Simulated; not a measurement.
# VTe, PBE +U: a self-consistent calculation at fixed positions

Program: an electronic-structure code (development build), plane waves with its own PAW datasets. The cell is a known structure type with other elements put in, at an estimated volume. It was generated, and needn't be a real material.

## Input

Lengths are in Å, energies in eV and positions fractional. Keys for the starting density, mixing and convergence are left out.

```yaml
crystal:
  lattice:
    - [0.0, 2.98410879, 2.98410879]
    - [2.98410879, 0.0, 2.98410879]
    - [2.98410879, 2.98410879, 0.0]
  atoms:
    - { symbol: V, position: [0.0, 0.0, 0.0], spin: 3.0 }
    - { symbol: Te, position: [0.5, 0.5, 0.5] }
kpoints:
  mp_grid: { grid: [5, 5, 5], shift: [0.0, 0.0, 0.0] }
magnetization:
  spin_polarized: true
scf:
  occupations: { method: fermi_dirac }
hamiltonian:
  pseudopotentials: { kind: paw }
  xc: pbe
  hubbard:
    projectors: all-electron-ortho-atomic
    sites: [{ species: V, l: d, u_eff: 1.55 }]
basis:
  ecutwfc: 420
```

## Result

- Free energy: -9891.6091 eV per cell, -4945.8046 eV per atom (its zero depends on the PAW datasets)
- Energy extrapolated to zero smearing: -9891.6069 eV per cell
- Valence electrons: 29
- k-points at the start of the run: 10
- Spin: collinear
- Total spin moment of the cell: about 3.0 μB

Electrons near each atom are the smooth valence density's integral over a sphere (radii in Å: V 1.40, Te 1.40). The spheres may overlap, only waves up to 11 Å⁻¹ are summed, and the values aren't ionic charges. The spin moments are the program's own, from other spheres that don't overlap.

| Atom | Electrons | Spin moment, μB |
|---|---|---|
| V 1 | 11.68 | 2.77 |
| Te 2 | 14.18 | -0.09 |

Eigenvalues of the Hubbard occupation matrices (spin up; spin down):

- V 1 3d: 0.22 0.22 0.98 0.98 0.98; 0.03 0.03 0.03 0.13 0.13

Long-wave Fourier components of the smooth valence density, as the integral over the cell of the density times exp(-iG·r), in electrons:

| h k l | d, Å | Re | Im |
|---|---|---|---|
| 0 0 1 | 3.446 | -1.43 | 0.00 |
| 0 1 0 | 3.446 | -1.43 | 0.00 |
| 1 0 0 | 3.446 | -1.43 | 0.00 |
| 1 1 1 | 3.446 | -1.43 | 0.00 |
| 0 1 1 | 2.984 | 17.6 | 0.00 |
| 1 0 1 | 2.984 | 17.6 | 0.00 |
| 1 1 0 | 2.984 | 17.6 | 0.00 |
| 1 2 1 | 2.110 | 12.6 | 0.00 |
| 2 1 1 | 2.110 | 12.6 | 0.00 |
| 0 1 -1 | 2.110 | 12.6 | 0.00 |
| 1 0 -1 | 2.110 | 12.6 | 0.00 |
| 1 1 2 | 2.110 | 12.6 | 0.00 |
| 1 -1 0 | 2.110 | 12.6 | 0.00 |
| 0 0 2 | 1.723 | 9.64 | 0.00 |

This state isn't known to be the ground state.
